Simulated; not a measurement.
# Cu2Ga2Se4, PBE: a self-consistent calculation at fixed positions

Program: an electronic-structure code (development build), plane waves with its own PAW datasets. The cell matches entry 1563485 of the Crystallography Open Database, at 1.040 times its volume per atom.

## Input

Lengths are in Å, energies in eV and positions fractional. Keys for the starting density, mixing and convergence are left out.

```yaml
crystal:
  lattice:
    - [0.0, 5.692482, 0.0]
    - [5.692482, 0.0, 0.0]
    - [2.846241, 2.846241, -5.584997]
  atoms:
    - { symbol: Cu, position: [0.0, 0.0, 0.0] }
    - { symbol: Cu, position: [0.75, 0.25, 0.5] }
    - { symbol: Ga, position: [0.5, 0.5, 0.0] }
    - { symbol: Ga, position: [0.25, 0.75, 0.5] }
    - { symbol: Se, position: [0.375, 0.37562, 0.75] }
    - { symbol: Se, position: [0.62438, 0.125, 0.25] }
    - { symbol: Se, position: [0.875, 0.87438, 0.75] }
    - { symbol: Se, position: [0.12562, 0.625, 0.25] }
kpoints:
  mp_grid: { grid: [4, 4, 3], shift: [0.5, 0.5, 0.0] }
magnetization:
  spin_polarized: false
scf:
  occupations: { method: fermi_dirac }
  lower_state_search: "off"
hamiltonian:
  pseudopotentials: { kind: paw }
  xc: pbe
basis:
  ecutwfc: 420
```

## Result

- Free energy: -42696.5021 eV per cell, -5337.0628 eV per atom (its zero depends on the PAW datasets)
- Energy extrapolated to zero smearing: -42696.5013 eV per cell
- Valence electrons: 128
- k-points at the start of the run: 16
- Spin: not polarised

Electrons near each atom are the smooth valence density's integral over a sphere (radii in Å: Cu 1.40, Ga 1.40, Se 1.40). The spheres may overlap, only waves up to 11 Å⁻¹ are summed, and the values aren't ionic charges.

| Atom | Electrons |
|---|---|
| Cu 1 | 18.48 |
| Cu 2 | 18.48 |
| Ga 3 | 12.03 |
| Ga 4 | 12.03 |
| Se 5 | 15.11 |
| Se 6 | 15.11 |
| Se 7 | 15.11 |
| Se 8 | 15.11 |

Long-wave Fourier components of the smooth valence density, as its integral over the cell times exp(-iG·r), in electrons:

| h k l | d, Å | Re | Im |
|---|---|---|---|
| 0 1 0 | 5.072 | 5.97 | -5.97 |
| 0 1 1 | 5.072 | 5.97 | 5.97 |
| 1 0 0 | 5.072 | 5.97 | 5.97 |
| 1 0 1 | 5.072 | 5.97 | -5.97 |
| 1 1 0 | 3.265 | 49.1 | 45.8 |
| 1 1 2 | 3.265 | 49.1 | -45.8 |
| 1 -1 1 | 3.265 | 49.1 | 45.8 |
| 1 -1 -1 | 3.265 | 49.1 | -45.8 |
| 0 1 2 | 3.116 | 5.74 | -5.74 |
| 0 1 -1 | 3.116 | 5.74 | 5.74 |
| 1 0 2 | 3.116 | 5.74 | 5.74 |
| 1 0 -1 | 3.116 | 5.74 | -5.74 |
| 0 2 1 | 2.846 | 4.00 | 0.00 |
| 2 0 1 | 2.846 | 4.00 | 0.00 |

This state isn't known to be the ground state.
